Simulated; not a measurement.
# Nd4Fe4Sb2, PBE: a self-consistent calculation at fixed positions

Program: an electronic-structure code (development build), plane waves with its own PAW datasets. The cell is a known structure type with other elements put in, at an estimated volume. It was generated, and needn't be a real material.

## Input

Lengths are in Å, energies in eV and positions fractional. Keys for the starting density, mixing and convergence are left out.

```yaml
crystal:
  lattice:
    - [7.653402, 0.0, 0.0]
    - [0.0, 7.653402, 0.0]
    - [0.0, 0.0, 3.614806]
  atoms:
    - { symbol: Nd, position: [0.1696, 0.6696, 0.5] }
    - { symbol: Nd, position: [0.3304, 0.1696, 0.5] }
    - { symbol: Nd, position: [0.8304, 0.3304, 0.5] }
    - { symbol: Nd, position: [0.6696, 0.8304, 0.5] }
    - { symbol: Fe, position: [0.3678, 0.8678, 0.0] }
    - { symbol: Fe, position: [0.1322, 0.3678, 0.0] }
    - { symbol: Fe, position: [0.6322, 0.1322, 0.0] }
    - { symbol: Fe, position: [0.8678, 0.6322, 0.0] }
    - { symbol: Sb, position: [0.0, 0.0, 0.0] }
    - { symbol: Sb, position: [0.5, 0.5, 0.0] }
kpoints:
  mp_grid: { grid: [3, 3, 5], shift: [0.0, 0.0, 0.0] }
magnetization:
  spin_polarized: false
scf:
  occupations: { method: cold, width: 0.0126 }
  lower_state_search: "off"
hamiltonian:
  pseudopotentials: { kind: paw }
  xc: pbe
basis:
  ecutwfc: 420
```

## Result

- Free energy: -60210.0248 eV per cell, -6021.0025 eV per atom (its zero depends on the PAW datasets)
- Energy extrapolated to zero smearing: -60210.0247 eV per cell
- Valence electrons: 150
- k-points at the start of the run: 9
- Spin: not polarised

Electrons near each atom are the smooth valence density's integral over a sphere (radii in Å: Nd 1.40, Fe 1.40, Sb 1.40). The spheres may overlap, only waves up to 11 Å⁻¹ are summed, and the values aren't ionic charges.

| Atom | Electrons |
|---|---|
| Nd 1 | 11.65 |
| Nd 2 | 11.65 |
| Nd 3 | 11.65 |
| Nd 4 | 11.65 |
| Fe 5 | 15.58 |
| Fe 6 | 15.58 |
| Fe 7 | 15.58 |
| Fe 8 | 15.58 |
| Sb 9 | 13.10 |
| Sb 10 | 13.10 |

Long-wave Fourier components of the smooth valence density, as its integral over the cell times exp(-iG·r), in electrons:

| h k l | d, Å | Re | Im |
|---|---|---|---|
| 1 1 0 | 5.412 | -11.3 | 0.00 |
| 1 -1 0 | 5.412 | -11.3 | 0.00 |
| 0 2 0 | 3.827 | -1.63 | 0.00 |
| 2 0 0 | 3.827 | -1.63 | 0.00 |
| 0 0 1 | 3.615 | 38.7 | 0.00 |
| 1 2 0 | 3.423 | 13.6 | 0.00 |
| 1 -2 0 | 3.423 | -13.6 | 0.00 |
| 2 1 0 | 3.423 | -13.6 | 0.00 |
| 2 -1 0 | 3.423 | 13.6 | 0.00 |
| 1 1 1 | 3.006 | 3.00 | 0.00 |
| 1 1 -1 | 3.006 | 3.00 | 0.00 |
| 1 -1 1 | 3.006 | 3.00 | 0.00 |
| 1 -1 -1 | 3.006 | 3.00 | 0.00 |
| 2 2 0 | 2.706 | 23.1 | 0.00 |

This state isn't known to be the ground state.
